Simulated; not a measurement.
# Se6Os2, a composed functional: a self-consistent calculation at fixed positions

Program: an electronic-structure code (development build), plane waves with its own PAW datasets. The cell is a known structure type with other elements put in, then strained and with its atoms displaced. It was generated, and needn't be a real material.

## Input

Lengths are in Å, energies in eV and positions fractional. Keys for the starting density, mixing and convergence are left out.

```yaml
crystal:
  lattice:
    - [5.396582, -0.139856, 0.07191]
    - [-0.139856, 5.560504, 0.003098]
    - [0.07191, 0.003098, 5.633172]
  atoms:
    - { symbol: Se, position: [0.238534, 0.026719, 0.544889] }
    - { symbol: Se, position: [0.471523, 0.763907, 0.008602] }
    - { symbol: Se, position: [0.742575, 0.01261, 0.510602] }
    - { symbol: Se, position: [0.530849, 0.239847, 0.994316] }
    - { symbol: Se, position: [0.94788, 0.474626, 0.748614] }
    - { symbol: Se, position: [0.01362, 0.443642, 0.246914] }
    - { symbol: Os, position: [0.029577, 0.961576, 0.021175] }
    - { symbol: Os, position: [0.468004, 0.534696, 0.467157] }
kpoints:
  mp_grid: { grid: [4, 3, 3], shift: [0.0, 0.5, 0.0] }
magnetization:
  spin_polarized: false
scf:
  occupations: { method: fermi_dirac, width: 0.0358 }
  lower_state_search: "off"
hamiltonian:
  pseudopotentials: { kind: paw }
  xc: { exchange: r2scan, correlation: pbe }
total_charge: 1
basis:
  ecutwfc: 500
```

## Result

- Free energy: -55657.7878 eV per cell, -6957.2235 eV per atom (its zero depends on the PAW datasets)
- Energy extrapolated to zero smearing: -55657.7725 eV per cell
- Valence electrons: 127
- k-points at the start of the run: 19
- Spin: not polarised

Electrons near each atom are the smooth valence density's integral over a sphere (radii in Å: Se 1.40, Os 1.40). The spheres may overlap, only waves up to 11 Å⁻¹ are summed, and the values aren't ionic charges.

| Atom | Electrons |
|---|---|
| Se 1 | 14.72 |
| Se 2 | 14.74 |
| Se 3 | 14.71 |
| Se 4 | 14.70 |
| Se 5 | 14.65 |
| Se 6 | 14.69 |
| Os 7 | 14.18 |
| Os 8 | 14.13 |

Long-wave Fourier components of the smooth valence density, as its integral over the cell times exp(-iG·r), in electrons:

| h k l | d, Å | Re | Im |
|---|---|---|---|
| 0 0 1 | 5.632 | 0.86 | 0.07 |
| 0 1 0 | 5.555 | 2.87 | -4.45 |
| 1 0 0 | 5.390 | 0.08 | -1.57 |
| 1 -1 0 | 3.971 | -8.12 | 3.35 |
| 0 1 1 | 3.959 | -0.59 | 7.55 |
| 0 1 -1 | 3.951 | -1.18 | -1.27 |
| 1 0 1 | 3.946 | -6.30 | 0.40 |
| 1 0 -1 | 3.844 | 0.36 | -0.93 |
| 1 1 0 | 3.773 | 1.16 | -8.51 |
| 1 -1 1 | 3.273 | 3.27 | -11.8 |
| 1 -1 -1 | 3.219 | -17.2 | -5.28 |
| 1 1 1 | 3.164 | 6.75 | -2.53 |
| 1 1 -1 | 3.107 | -0.52 | 2.68 |
| 0 0 2 | 2.816 | 34.5 | -6.59 |

This state isn't known to be the ground state.
